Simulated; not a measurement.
# NiO2H2, a composed functional: a self-consistent calculation at fixed positions

Program: an electronic-structure code (development build), plane waves with its own PAW datasets. The cell is strained, with displaced atoms. It was generated, and needn't be a real material.

## Input

Lengths are in Å, energies in eV and positions fractional. Keys for the starting density, mixing and convergence are left out.

```yaml
crystal:
  lattice:
    - [3.088664, 0.033058, -0.025583]
    - [-1.515703, 2.685351, 0.018245]
    - [-0.037686, 0.009275, 4.635868]
  atoms:
    - { symbol: Ni, position: [0.001932, 0.009494, 0.002024], spin: 2.0 }
    - { symbol: O, position: [0.340112, 0.676116, 0.214807] }
    - { symbol: O, position: [0.6707, 0.344243, 0.787722] }
    - { symbol: H, position: [0.337184, 0.651586, 0.45727] }
    - { symbol: H, position: [0.66967, 0.329158, 0.544427] }
kpoints:
  mp_grid: { grid: [7, 7, 4], shift: [0, 0, 0] }
magnetization:
  spin_polarized: true
scf:
  occupations: { method: fermi_dirac }
hamiltonian:
  pseudopotentials: { kind: paw }
  xc:
    exchange: hjs_pbesol
    correlation: pbesol
    exx: { coeff: 0.267, omega: 0.152 }
basis:
  ecutwfc: 420
```

## Result

- Free energy: -6970.8298 eV per cell, -1394.1660 eV per atom (its zero depends on the PAW datasets)
- Energy extrapolated to zero smearing: -6970.8298 eV per cell
- Valence electrons: 32
- k-points at the start of the run: 99
- Spin: collinear
- Total spin moment of the cell: about 2.0 μB

Electrons near each atom are the smooth valence density's integral over a sphere (radii in Å: Ni 1.38, O 0.95, H 0.66). The spheres may overlap, only waves up to 11 Å⁻¹ are summed, and the values aren't ionic charges. The spin moments are the program's own, from other spheres that don't overlap.

| Atom | Electrons | Spin moment, μB |
|---|---|---|
| Ni 1 | 17.76 | 1.71 |
| O 2 | 5.77 | 0.08 |
| O 3 | 5.77 | 0.08 |
| H 4 | 0.73 | 0.00 |
| H 5 | 0.73 | 0.00 |

Long-wave Fourier components of the smooth valence density, as its integral over the cell times exp(-iG·r), in electrons:

| h k l | d, Å | Re | Im |
|---|---|---|---|
| 0 0 1 | 4.635 | 16.7 | -0.21 |
| 1 0 0 | 2.706 | 8.14 | 0.00 |
| 0 1 0 | 2.701 | 8.13 | -0.52 |
| 1 -1 0 | 2.657 | 8.26 | 0.51 |
| 1 0 -1 | 2.349 | 17.7 | -0.14 |
| 0 1 1 | 2.338 | 17.6 | -1.21 |
| 0 1 -1 | 2.330 | 4.98 | -0.16 |
| 1 0 1 | 2.325 | 4.98 | -0.01 |
| 1 -1 -1 | 2.321 | 4.88 | 0.44 |
| 0 0 2 | 2.318 | 5.67 | -0.20 |
| 1 -1 1 | 2.289 | 17.4 | 0.48 |
| 1 0 -2 | 1.771 | 13.1 | 0.06 |
| 0 1 2 | 1.763 | 13.0 | -1.15 |
| 1 -1 -2 | 1.761 | 9.73 | 0.70 |

This state isn't known to be the ground state.
